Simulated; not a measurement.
# Sr4Cl8O16, a composed functional: a self-consistent calculation at fixed positions

Program: an electronic-structure code (development build), plane waves with its own PAW datasets. The cell is a slab in vacuum. It was generated, and needn't be a real material.

## Input

Lengths are in Å, energies in eV and positions fractional. Keys for the starting density, mixing and convergence are left out.

```yaml
crystal:
  lattice:
    - [5.950939, 0.0, 0.0]
    - [2.982116, -6.275753, 0.0]
    - [0.0, 0.0, 27.86701626]
  atoms:
    - { symbol: Sr, position: [0.248615, 0.500599, 0.4100026] }
    - { symbol: Sr, position: [0.228323, 0.502782, 0.62479963] }
    - { symbol: Sr, position: [0.744466, 0.500506, 0.3050201] }
    - { symbol: Sr, position: [0.738222, 0.495721, 0.51903027] }
    - { symbol: Cl, position: [0.565752, 0.857409, 0.40917063] }
    - { symbol: Cl, position: [0.567072, 0.884956, 0.62199401] }
    - { symbol: Cl, position: [0.920372, 0.138412, 0.40979384] }
    - { symbol: Cl, position: [0.915668, 0.173557, 0.61899799] }
    - { symbol: Cl, position: [0.40329, 0.155784, 0.306174] }
    - { symbol: Cl, position: [0.412998, 0.152597, 0.51450947] }
    - { symbol: Cl, position: [0.059086, 0.846774, 0.30634912] }
    - { symbol: Cl, position: [0.054911, 0.843207, 0.51869534] }
    - { symbol: O, position: [0.783724, 0.721587, 0.44443778] }
    - { symbol: O, position: [0.769419, 0.737062, 0.65521335] }
    - { symbol: O, position: [0.69838, 0.284778, 0.44017544] }
    - { symbol: O, position: [0.666131, 0.309824, 0.65397916] }
    - { symbol: O, position: [0.992603, 0.304042, 0.38048585] }
    - { symbol: O, position: [0.982923, 0.295909, 0.59092726] }
    - { symbol: O, position: [0.496447, 0.715987, 0.37778958] }
    - { symbol: O, position: [0.487933, 0.719226, 0.59195958] }
    - { symbol: O, position: [0.194583, 0.300099, 0.48629574] }
    - { symbol: O, position: [0.180251, 0.308975, 0.6949799] }
    - { symbol: O, position: [0.281404, 0.728664, 0.48155395] }
    - { symbol: O, position: [0.280503, 0.711965, 0.69406228] }
    - { symbol: O, position: [0.97383, 0.719917, 0.34333834] }
    - { symbol: O, position: [0.983342, 0.729058, 0.54681807] }
    - { symbol: O, position: [0.512807, 0.284059, 0.33989039] }
    - { symbol: O, position: [0.492787, 0.304967, 0.54723712] }
kpoints:
  mp_grid: { grid: [4, 3, 1], shift: [0.0, 0.5, 0.0] }
magnetization:
  spin_polarized: false
scf:
  occupations: { method: cold, width: 0.0861 }
  lower_state_search: "off"
hamiltonian:
  pseudopotentials: { kind: paw }
  xc: { exchange: { pbe: 0.66, rpbe: 0.34 }, correlation: pbe }
efield:
  axis: 3
  dipole_correction: true
basis:
  ecutwfc: 420
```

## Result

- Free energy: -31890.9783 eV per cell, -1138.9635 eV per atom (its zero depends on the PAW datasets)
- Energy extrapolated to zero smearing: -31890.9876 eV per cell
- Valence electrons: 192
- k-points at the start of the run: 7
- Spin: not polarised

Electrons near each atom are the smooth valence density's integral over a sphere (radii in Å: Sr 1.40, Cl 1.28, O 0.95). The spheres may overlap, only waves up to 11 Å⁻¹ are summed, and the values aren't ionic charges.

| Atom | Electrons |
|---|---|
| Sr 1 | 8.05 |
| Sr 2 | 8.08 |
| Sr 3 | 7.95 |
| Sr 4 | 8.04 |
| Cl 5 | 7.65 |
| Cl 6 | 7.29 |
| Cl 7 | 7.37 |
| Cl 8 | 8.09 |
| Cl 9 | 6.62 |
| Cl 10 | 7.56 |
| Cl 11 | 6.74 |
| Cl 12 | 8.53 |
| O 13 | 5.78 |
| O 14 | 5.75 |
| O 15 | 5.84 |
| O 16 | 5.54 |
| O 17 | 5.74 |
| O 18 | 6.20 |
| O 19 | 5.90 |
| O 20 | 5.68 |
| O 21 | 5.91 |
| O 22 | 5.19 |
| O 23 | 5.73 |
| O 24 | 5.17 |
| O 25 | 5.79 |
| O 26 | 6.25 |
| O 27 | 5.74 |
| O 28 | 5.75 |

Long-wave Fourier components of the smooth valence density, as its integral over the cell times exp(-iG·r), in electrons:

| h k l | d, Å | Re | Im |
|---|---|---|---|
| 0 0 1 | 27.867 | -139 | -8.47 |
| 0 0 2 | 13.934 | 32.7 | 4.95 |
| 0 0 3 | 9.289 | 34.4 | 4.74 |
| 0 0 4 | 6.967 | -28.2 | -6.34 |
| 0 1 0 | 6.276 | -25.3 | 0.37 |
| 0 1 1 | 6.122 | 18.3 | -2.58 |
| 0 1 -1 | 6.122 | 17.9 | 2.06 |
| 0 1 2 | 5.722 | -4.31 | 1.72 |
| 0 1 -2 | 5.722 | -2.88 | -1.66 |
| 0 0 5 | 5.573 | -6.58 | -1.44 |
| 1 1 0 | 5.379 | -1.29 | 2.83 |
| 1 0 0 | 5.375 | -0.02 | 1.48 |
| 1 1 1 | 5.282 | 2.12 | -1.87 |
| 1 1 -1 | 5.282 | -1.10 | -1.45 |

This state isn't known to be the ground state.
